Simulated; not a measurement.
# SrHPb2, r2SCAN: a self-consistent calculation at fixed positions

Program: an electronic-structure code (development build), plane waves with its own PAW datasets. The cell is a known structure type with other elements put in, then strained and with its atoms displaced. It was generated, and needn't be a real material.

## Input

Lengths are in Å, energies in eV and positions fractional. Keys for the starting density, mixing and convergence are left out.

```yaml
crystal:
  lattice:
    - [4.579205, -0.093714, 0.002956]
    - [-0.093714, 4.670262, 0.086819]
    - [0.002574, 0.075589, 4.128582]
  atoms:
    - { symbol: Sr, position: [0.50061, 0.510348, 0.497428] }
    - { symbol: H, position: [0.991808, 0.003624, 0.002675] }
    - { symbol: Pb, position: [0.503402, 0.99841, 0.979192] }
    - { symbol: Pb, position: [0.003551, 0.495726, 0.988032] }
kpoints:
  mp_grid: { grid: [4, 4, 4], shift: [0.0, 0.5, 0.0] }
magnetization:
  spin_polarized: false
scf:
  occupations: { method: fermi_dirac }
  lower_state_search: "off"
hamiltonian:
  pseudopotentials: { kind: paw }
  xc: r2scan
basis:
  ecutwfc: 500
```

## Result

- Free energy: -27411.3888 eV per cell, -6852.8472 eV per atom (its zero depends on the PAW datasets)
- Energy extrapolated to zero smearing: -27411.3603 eV per cell
- Valence electrons: 39
- k-points at the start of the run: 32
- Spin: not polarised

Electrons near each atom are the smooth valence density's integral over a sphere (radii in Å: Sr 1.40, H 0.66, Pb 1.40). The spheres may overlap, only waves up to 11 Å⁻¹ are summed, and the values aren't ionic charges.

| Atom | Electrons |
|---|---|
| Sr 1 | 8.28 |
| H 2 | 0.61 |
| Pb 3 | 12.20 |
| Pb 4 | 12.19 |

Long-wave Fourier components of the smooth valence density, as its integral over the cell times exp(-iG·r), in electrons:

| h k l | d, Å | Re | Im |
|---|---|---|---|
| 0 1 0 | 4.665 | -6.02 | 0.24 |
| 1 0 0 | 4.576 | -5.98 | 0.06 |
| 0 0 1 | 4.127 | 13.9 | 1.89 |
| 1 -1 0 | 3.335 | -10.7 | 1.05 |
| 1 1 0 | 3.203 | -10.3 | -0.27 |
| 0 1 1 | 3.149 | 5.52 | 0.04 |
| 1 0 1 | 3.068 | 5.40 | -0.36 |
| 1 0 -1 | 3.061 | 5.40 | 0.38 |
| 0 1 -1 | 3.036 | 5.26 | -0.91 |
| 1 -1 -1 | 2.626 | -15.9 | 1.72 |
| 1 1 1 | 2.564 | -15.5 | -1.04 |
| 1 -1 1 | 2.563 | -15.4 | -1.04 |
| 1 1 -1 | 2.498 | -14.9 | 1.61 |
| 0 2 0 | 2.333 | 14.8 | -0.05 |

This state isn't known to be the ground state.
